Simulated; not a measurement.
# Tb2Sb2, r2SCAN +U: a self-consistent calculation at fixed positions

Program: an electronic-structure code (development build), plane waves with its own PAW datasets. The cell matches entry 9008738 of the Crystallography Open Database, at 0.974 times its volume per atom.

## Input

Lengths are in Å, energies in eV and positions fractional. Keys for the starting density, mixing and convergence are left out.

```yaml
crystal:
  lattice:
    - [3.06362948, 3.06362948, 6.12725896]
    - [6.12725896, 3.06362948, 3.06362948]
    - [3.06362948, 6.12725896, 3.06362948]
  atoms:
    - { symbol: Tb, position: [0.0, 0.0, 0.0] }
    - { symbol: Tb, position: [0.5, 0.5, 0.5] }
    - { symbol: Sb, position: [0.25, 0.25, 0.25] }
    - { symbol: Sb, position: [0.75, 0.75, 0.75] }
kpoints:
  mp_grid: { grid: [5, 5, 5], shift: [0.0, 0.0, 0.0] }
magnetization:
  spin_polarized: true
scf:
  occupations: { method: fermi_dirac }
hamiltonian:
  pseudopotentials: { kind: paw }
  xc: r2scan
  hubbard:
    projectors: all-electron-ortho-atomic
    sites: [{ species: Tb, l: f, u_eff: 4.41 }]
basis:
  ecutwfc: 500
```

## Result

- Free energy: -32917.1796 eV per cell, -8229.2949 eV per atom (its zero depends on the PAW datasets)
- Energy extrapolated to zero smearing: -32917.1721 eV per cell
- Valence electrons: 68
- k-points at the start of the run: 63 (the crystal's symmetry wasn't imposed)
- Spin: collinear
- Total spin moment of the cell: about 0.0 μB

Electrons near each atom are the smooth valence density's integral over a sphere (radii in Å: Tb 1.40, Sb 1.40). The spheres may overlap, only waves up to 11 Å⁻¹ are summed, and the values aren't ionic charges. The spin moments are the program's own, from other spheres that don't overlap.

| Atom | Electrons | Spin moment, μB |
|---|---|---|
| Tb 1 | 16.66 | 6.10 |
| Tb 2 | 16.66 | -6.10 |
| Sb 3 | 13.37 | 0.00 |
| Sb 4 | 13.37 | 0.00 |

Long-wave Fourier components of the smooth valence density, as its integral over the cell times exp(-iG·r), in electrons:

| h k l | d, Å | Re | Im |
|---|---|---|---|
| 2 2 2 | 3.538 | 5.34 | 0.00 |
| 1 0 1 | 3.538 | 5.34 | 0.00 |
| 1 1 0 | 3.538 | 5.34 | 0.00 |
| 0 1 1 | 3.538 | 5.34 | 0.00 |
| 1 1 2 | 3.064 | 41.4 | 0.00 |
| 1 2 1 | 3.064 | 41.4 | 0.00 |
| 2 1 1 | 3.064 | 41.4 | 0.00 |
| 0 1 -1 | 2.166 | 29.6 | 0.00 |
| 2 3 3 | 2.166 | 29.6 | 0.00 |
| 3 2 3 | 2.166 | 29.6 | 0.00 |
| 3 3 2 | 2.166 | 29.6 | 0.00 |
| 1 0 -1 | 2.166 | 29.6 | 0.00 |
| 1 -1 0 | 2.166 | 29.6 | 0.00 |
| 0 0 2 | 1.847 | 3.18 | 0.00 |

This state isn't known to be the ground state. An open f shell has many self-consistent states, and a run often ends in a higher one.
